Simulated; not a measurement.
# Pd3Gd3Mg3, PBE: a self-consistent calculation at fixed positions

Program: an electronic-structure code (development build), plane waves with its own PAW datasets. The cell is strained, with displaced atoms. It was generated, and needn't be a real material.

## Input

Lengths are in Å, energies in eV and positions fractional. Keys for the starting density, mixing and convergence are left out.

```yaml
crystal:
  lattice:
    - [7.338908, -0.045506, 0.129202]
    - [-3.708863, 6.820388, 0.094569]
    - [0.069605, 0.099015, 4.223114]
  atoms:
    - { symbol: Pd, position: [0.338515, 0.674073, 0.491862] }
    - { symbol: Pd, position: [0.658577, 0.320067, 0.508208] }
    - { symbol: Gd, position: [0.414758, 0.999614, 0.990753] }
    - { symbol: Gd, position: [0.582037, 0.583382, 0.013895] }
    - { symbol: Gd, position: [0.009124, 0.413277, 0.016685] }
    - { symbol: Pd, position: [0.997033, 0.002115, 0.993334] }
    - { symbol: Mg, position: [0.762138, 0.999386, 0.51318] }
    - { symbol: Mg, position: [0.254006, 0.244184, 0.488666] }
    - { symbol: Mg, position: [0.002153, 0.761422, 0.505287] }
kpoints:
  mp_grid: { grid: [3, 3, 4], shift: [0.5, 0.5, 0.0] }
magnetization:
  spin_polarized: false
scf:
  occupations: { method: fermi_dirac }
  lower_state_search: "off"
hamiltonian:
  pseudopotentials: { kind: paw }
  xc: pbe
basis:
  ecutwfc: 420
```

## Result

- Free energy: -54671.3525 eV per cell, -6074.5947 eV per atom (its zero depends on the PAW datasets)
- Energy extrapolated to zero smearing: -54669.9998 eV per cell
- Valence electrons: 138
- k-points at the start of the run: 19
- Spin: not polarised

Electrons near each atom are the smooth valence density's integral over a sphere (radii in Å: Pd 1.40, Gd 1.40, Mg 1.40). The spheres may overlap, only waves up to 11 Å⁻¹ are summed, and the values aren't ionic charges.

| Atom | Electrons |
|---|---|
| Pd 1 | 17.26 |
| Pd 2 | 17.26 |
| Gd 3 | 15.81 |
| Gd 4 | 15.81 |
| Gd 5 | 15.79 |
| Pd 6 | 17.29 |
| Mg 7 | 9.02 |
| Mg 8 | 9.01 |
| Mg 9 | 8.97 |

Long-wave Fourier components of the smooth valence density, as its integral over the cell times exp(-iG·r), in electrons:

| h k l | d, Å | Re | Im |
|---|---|---|---|
| 0 1 0 | 6.792 | 0.63 | -0.72 |
| 1 -1 0 | 6.490 | -1.06 | 1.16 |
| 1 0 0 | 6.419 | -3.07 | -1.17 |
| 0 0 1 | 4.218 | 0.93 | -0.80 |
| 1 -2 0 | 3.876 | 18.3 | -9.77 |
| 1 1 0 | 3.830 | 18.8 | -6.69 |
| 2 -1 0 | 3.668 | 17.7 | 10.6 |
| 0 1 1 | 3.661 | 8.29 | 3.79 |
| 1 0 1 | 3.613 | 9.05 | -0.49 |
| 1 -1 1 | 3.550 | 11.8 | 1.01 |
| 1 -1 -1 | 3.524 | 8.15 | 2.10 |
| 0 1 -1 | 3.510 | 7.45 | -4.01 |
| 1 0 -1 | 3.443 | 11.7 | -0.32 |
| 0 2 0 | 3.396 | 12.6 | -0.04 |

This state isn't known to be the ground state.
